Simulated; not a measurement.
# Li2CrTeO6, PBEsol +U: a self-consistent calculation at fixed positions

Program: an electronic-structure code (development build), plane waves with its own PAW datasets. The cell is a known structure type with other elements put in, at an estimated volume. It was generated, and needn't be a real material.

## Input

Lengths are in Å, energies in eV and positions fractional. Keys for the starting density, mixing and convergence are left out.

```yaml
crystal:
  lattice:
    - [2.58073974, 4.4699687, 0.0]
    - [-2.58073974, 4.4699687, 0.0]
    - [-2.58073974, 1.48998619, 4.60646882]
  atoms:
    - { symbol: Li, position: [0.286, 0.428, 0.858] }
    - { symbol: Li, position: [0.765, 0.47, 0.295] }
    - { symbol: Cr, position: [0.0002, 0.9996, 0.0006] }
    - { symbol: Te, position: [0.4942, 0.0116, 0.4826] }
    - { symbol: O, position: [0.127, 0.162, 0.213] }
    - { symbol: O, position: [0.711, 0.914, 0.213] }
    - { symbol: O, position: [0.375, 0.498, 0.213] }
    - { symbol: O, position: [0.223, 0.16, 0.731] }
    - { symbol: O, position: [0.617, 0.492, 0.731] }
    - { symbol: O, position: [0.891, 0.886, 0.731] }
kpoints:
  mp_grid: { grid: [4, 5, 4], shift: [0.5, 0.0, 0.0] }
magnetization:
  spin_polarized: true
scf:
  occupations: { method: cold, width: 0.2272 }
hamiltonian:
  pseudopotentials: { kind: paw }
  xc: pbesol
  hubbard:
    projectors: all-electron-ortho-atomic
    sites:
      - { species: Cr, l: d, u_eff: 2.59 }
      - { species: O, l: p, u_eff: 0.0 }
    v: [{ species: [Cr, O], l: [d, p], v: 0.33, r_cut: 2.387 }]
basis:
  ecutwfc: 420
```

## Result

- Free energy: -14020.0246 eV per cell, -1402.0025 eV per atom (its zero depends on the PAW datasets)
- Energy extrapolated to zero smearing: -14020.0361 eV per cell
- Valence electrons: 72
- k-points at the start of the run: 40
- Spin: collinear
- Total spin moment of the cell: about 2.0 μB

Electrons near each atom are the smooth valence density's integral over a sphere (radii in Å: Li 1.40, Cr 1.40, Te 1.40, O 0.95). The spheres may overlap, only waves up to 11 Å⁻¹ are summed, and the values aren't ionic charges. The spin moments are the program's own, from other spheres that don't overlap.

| Atom | Electrons | Spin moment, μB |
|---|---|---|
| Li 1 | 3.60 | 0.00 |
| Li 2 | 3.29 | 0.00 |
| Cr 3 | 13.82 | 1.93 |
| Te 4 | 14.68 | 0.01 |
| O 5 | 5.70 | -0.05 |
| O 6 | 5.70 | -0.05 |
| O 7 | 5.70 | -0.05 |
| O 8 | 5.61 | -0.07 |
| O 9 | 5.61 | -0.07 |
| O 10 | 5.61 | -0.07 |

Long-wave Fourier components of the smooth valence density, as its integral over the cell times exp(-iG·r), in electrons:

| h k l | d, Å | Re | Im |
|---|---|---|---|
| 0 0 1 | 4.606 | 1.96 | -1.42 |
| 1 0 0 | 4.253 | -1.12 | -1.12 |
| 0 1 1 | 4.253 | -1.12 | -1.12 |
| 1 1 0 | 4.253 | -1.12 | 1.12 |
| 0 1 0 | 3.753 | 20.4 | -5.01 |
| 1 0 -1 | 3.753 | 20.4 | -5.01 |
| 1 1 1 | 3.753 | 20.4 | 5.01 |
| 1 0 1 | 2.733 | 16.1 | 0.37 |
| 0 1 2 | 2.733 | 16.1 | 0.37 |
| 1 1 -1 | 2.733 | 16.1 | -0.37 |
| 1 2 1 | 2.581 | 8.53 | -0.44 |
| 1 -1 -1 | 2.581 | 8.53 | -0.44 |
| 2 1 0 | 2.581 | 8.53 | 0.44 |
| 0 1 -1 | 2.351 | 0.36 | 0.70 |

This state isn't known to be the ground state.
